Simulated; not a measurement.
# O4F4In4, r2SCAN: a self-consistent calculation at fixed positions

Program: an electronic-structure code (development build), plane waves with its own PAW datasets. The cell is a slab in vacuum. It was generated, and needn't be a real material.

## Input

Lengths are in Å, energies in eV and positions fractional. Keys for the starting density, mixing and convergence are left out.

```yaml
crystal:
  lattice:
    - [6.068319, 0.0, 0.0]
    - [1.841717, 5.015118, 0.0]
    - [0.0, 0.0, 17.200866]
  atoms:
    - { symbol: O, position: [0.625556, 0.646012, 0.086105] }
    - { symbol: O, position: [0.198891, 0.848083, 0.162292] }
    - { symbol: O, position: [0.596457, 0.167499, 0.08879] }
    - { symbol: O, position: [0.039269, 0.978304, 0.007715] }
    - { symbol: F, position: [0.300719, 0.279595, 0.23405] }
    - { symbol: F, position: [0.805683, 0.764205, 0.230508] }
    - { symbol: F, position: [0.806861, 0.278757, 0.229401] }
    - { symbol: F, position: [0.110508, 0.412767, 0.083691] }
    - { symbol: In, position: [0.482862, 0.507361, 0.178022] }
    - { symbol: In, position: [0.335132, 0.014487, 0.065401] }
    - { symbol: In, position: [0.112164, 0.054907, 0.283397] }
    - { symbol: In, position: [0.902889, 0.818982, 0.109446] }
kpoints:
  mp_grid: { grid: [3, 4, 1], shift: [0.0, 0.0, 0.0] }
magnetization:
  spin_polarized: false
scf:
  occupations: { method: fermi_dirac }
  lower_state_search: "off"
hamiltonian:
  pseudopotentials: { kind: paw }
  xc: r2scan
basis:
  ecutwfc: 500
```

## Result

- Free energy: -27957.4889 eV per cell, -2329.7907 eV per atom (its zero depends on the PAW datasets)
- Energy extrapolated to zero smearing: -27957.3473 eV per cell
- Valence electrons: 104
- k-points at the start of the run: 7
- Spin: not polarised

Electrons near each atom are the smooth valence density's integral over a sphere (radii in Å: O 0.95, F 0.96, In 1.40). The spheres may overlap, only waves up to 11 Å⁻¹ are summed, and the values aren't ionic charges.

| Atom | Electrons |
|---|---|
| O 1 | 5.61 |
| O 2 | 5.75 |
| O 3 | 5.60 |
| O 4 | 5.45 |
| F 5 | 6.74 |
| F 6 | 6.68 |
| F 7 | 6.75 |
| F 8 | 6.75 |
| In 9 | 11.52 |
| In 10 | 11.60 |
| In 11 | 11.32 |
| In 12 | 11.52 |

Long-wave Fourier components of the smooth valence density, as its integral over the cell times exp(-iG·r), in electrons:

| h k l | d, Å | Re | Im |
|---|---|---|---|
| 0 0 1 | 17.201 | 52.2 | -72.7 |
| 0 0 2 | 8.600 | -15.8 | -51.7 |
| 0 0 3 | 5.734 | -13.4 | -9.00 |
| 1 0 0 | 5.696 | 7.24 | -8.51 |
| 1 0 1 | 5.407 | -4.82 | -7.44 |
| 1 0 -1 | 5.407 | 3.70 | 0.75 |
| 0 1 0 | 5.015 | 14.5 | 0.58 |
| 0 1 1 | 4.815 | 5.76 | 1.09 |
| 0 1 -1 | 4.815 | 9.19 | 11.3 |
| 1 0 2 | 4.749 | -1.08 | 5.24 |
| 1 0 -2 | 4.749 | -2.67 | -8.74 |
| 1 1 0 | 4.640 | 5.23 | -4.82 |
| 1 1 1 | 4.480 | -4.37 | -3.60 |
| 1 1 -1 | 4.480 | 1.59 | 7.09 |

This state isn't known to be the ground state.
